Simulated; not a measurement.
# Ag4O4Ni2, r2SCAN: a self-consistent calculation at fixed positions

Program: an electronic-structure code (development build), plane waves with its own PAW datasets. The cell matches entry 1528977 of the Crystallography Open Database, at 1.042 times its volume per atom.

## Input

Lengths are in Å, energies in eV and positions fractional. Keys for the starting density, mixing and convergence are left out.

```yaml
crystal:
  lattice:
    - [0.0, 1.70632168, 16.28467939]
    - [-1.47771643, -0.85316084, 16.28467939]
    - [1.47771643, -0.85316084, 16.28467939]
  atoms:
    - { symbol: Ag, position: [0.10685, 0.10685, 0.10685] }
    - { symbol: Ag, position: [0.60685, 0.60685, 0.60685] }
    - { symbol: Ag, position: [0.39315, 0.39315, 0.39315] }
    - { symbol: Ag, position: [0.89315, 0.89315, 0.89315] }
    - { symbol: O, position: [0.1881, 0.1881, 0.1881] }
    - { symbol: O, position: [0.6881, 0.6881, 0.6881] }
    - { symbol: O, position: [0.3119, 0.3119, 0.3119] }
    - { symbol: O, position: [0.8119, 0.8119, 0.8119] }
    - { symbol: Ni, position: [0.0, 0.0, 0.0], spin: 2.0 }
    - { symbol: Ni, position: [0.5, 0.5, 0.5], spin: -2.0 }
kpoints:
  mp_grid: { grid: [7, 7, 7], shift: [0.0, 0.0, 0.0] }
magnetization:
  spin_polarized: true
scf:
  occupations: { method: fermi_dirac, width: 0.124 }
hamiltonian:
  pseudopotentials: { kind: paw }
  xc: r2scan
basis:
  ecutwfc: 500
```

## Result

- Free energy: -44376.2946 eV per cell, -4437.6295 eV per atom (its zero depends on the PAW datasets)
- Energy extrapolated to zero smearing: -44376.1920 eV per cell
- Valence electrons: 136
- k-points at the start of the run: 44
- Spin: collinear
- Total spin moment of the cell: about 0.0 μB

Electrons near each atom are the smooth valence density's integral over a sphere (radii in Å: Ag 1.40, O 0.95, Ni 1.38). The spheres may overlap, only waves up to 11 Å⁻¹ are summed, and the values aren't ionic charges. The spin moments are the program's own, from other spheres that don't overlap.

| Atom | Electrons | Spin moment, μB |
|---|---|---|
| Ag 1 | 17.99 | 0.01 |
| Ag 2 | 17.99 | -0.01 |
| Ag 3 | 17.99 | -0.01 |
| Ag 4 | 17.99 | 0.01 |
| O 5 | 5.62 | 0.03 |
| O 6 | 5.62 | -0.03 |
| O 7 | 5.62 | -0.03 |
| O 8 | 5.62 | 0.03 |
| Ni 9 | 18.03 | 1.07 |
| Ni 10 | 18.03 | -1.07 |

Long-wave Fourier components of the smooth valence density, as its integral over the cell times exp(-iG·r), in electrons:

| h k l | d, Å | Re | Im |
|---|---|---|---|
| 2 2 2 | 8.142 | 5.18 | 0.00 |
| 4 4 4 | 4.071 | 17.4 | 0.00 |
| 6 6 6 | 2.714 | 54.3 | 0.00 |
| 0 1 1 | 2.546 | 23.5 | 0.00 |
| 1 0 1 | 2.546 | 23.5 | 0.00 |
| 1 1 0 | 2.546 | 23.5 | 0.00 |
| 2 1 1 | 2.505 | -14.4 | 0.00 |
| 1 1 2 | 2.505 | -14.4 | 0.00 |
| 1 2 1 | 2.505 | -14.4 | 0.00 |
| 2 3 3 | 2.361 | 34.0 | 0.00 |
| 3 3 2 | 2.361 | 34.0 | 0.00 |
| 3 2 3 | 2.361 | 34.0 | 0.00 |
| 4 3 3 | 2.267 | 69.0 | 0.00 |
| 3 3 4 | 2.267 | 69.0 | 0.00 |

This state isn't known to be the ground state.
